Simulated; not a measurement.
# ZrSi2Cd2, r2SCAN: a self-consistent calculation at fixed positions

Program: an electronic-structure code (development build), plane waves with its own PAW datasets. The cell is a known structure type with other elements put in, then strained and with its atoms displaced. It was generated, and needn't be a real material.

## Input

Lengths are in Å, energies in eV and positions fractional. Keys for the starting density, mixing and convergence are left out.

```yaml
crystal:
  lattice:
    - [-0.055117, 4.19758, 0.028281]
    - [4.108778, -0.055117, 0.056222]
    - [1.953474, 2.034332, -5.417493]
  atoms:
    - { symbol: Zr, position: [0.025298, 0.023454, 0.0053] }
    - { symbol: Si, position: [0.395706, 0.410477, 0.228817] }
    - { symbol: Si, position: [0.62465, 0.545845, 0.778997] }
    - { symbol: Cd, position: [0.753698, 0.24096, 0.475516] }
    - { symbol: Cd, position: [0.145457, 0.827326, 0.475304] }
kpoints:
  mp_grid: { grid: [5, 5, 4], shift: [0.0, 0.5, 0.0] }
magnetization:
  spin_polarized: false
scf:
  occupations: { method: fermi_dirac, width: 0.0133 }
  lower_state_search: "off"
hamiltonian:
  pseudopotentials: { kind: paw }
  xc: r2scan
basis:
  ecutwfc: 500
```

## Result

- Free energy: -22006.8199 eV per cell, -4401.3640 eV per atom (its zero depends on the PAW datasets)
- Energy extrapolated to zero smearing: -22006.8194 eV per cell
- Valence electrons: 60
- k-points at the start of the run: 51
- Spin: not polarised

Electrons near each atom are the smooth valence density's integral over a sphere (radii in Å: Zr 1.40, Si 1.40, Cd 1.40). The spheres may overlap, only waves up to 11 Å⁻¹ are summed, and the values aren't ionic charges.

| Atom | Electrons |
|---|---|
| Zr 1 | 9.82 |
| Si 2 | 3.62 |
| Si 3 | 3.54 |
| Cd 4 | 19.24 |
| Cd 5 | 19.28 |

Long-wave Fourier components of the smooth valence density, as its integral over the cell times exp(-iG·r), in electrons:

| h k l | d, Å | Re | Im |
|---|---|---|---|
| 0 0 1 | 5.458 | -24.3 | -5.70 |
| 1 0 0 | 3.935 | 14.5 | 2.23 |
| 1 0 1 | 3.898 | -4.79 | -5.97 |
| 0 1 0 | 3.879 | 12.2 | -3.41 |
| 0 1 1 | 3.809 | -2.94 | -1.14 |
| 1 -1 0 | 2.975 | -11.1 | -11.6 |
| 1 1 1 | 2.896 | -18.3 | -8.52 |
| 1 0 -1 | 2.768 | -2.24 | -2.07 |
| 0 1 -1 | 2.761 | -0.72 | 1.97 |
| 1 0 2 | 2.730 | 12.7 | 3.69 |
| 0 0 2 | 2.729 | 27.5 | 7.40 |
| 0 1 2 | 2.687 | 12.7 | -0.41 |
| 1 -1 1 | 2.623 | 20.8 | 12.3 |
| 1 -1 -1 | 2.601 | 23.0 | 7.47 |

This state isn't known to be the ground state.
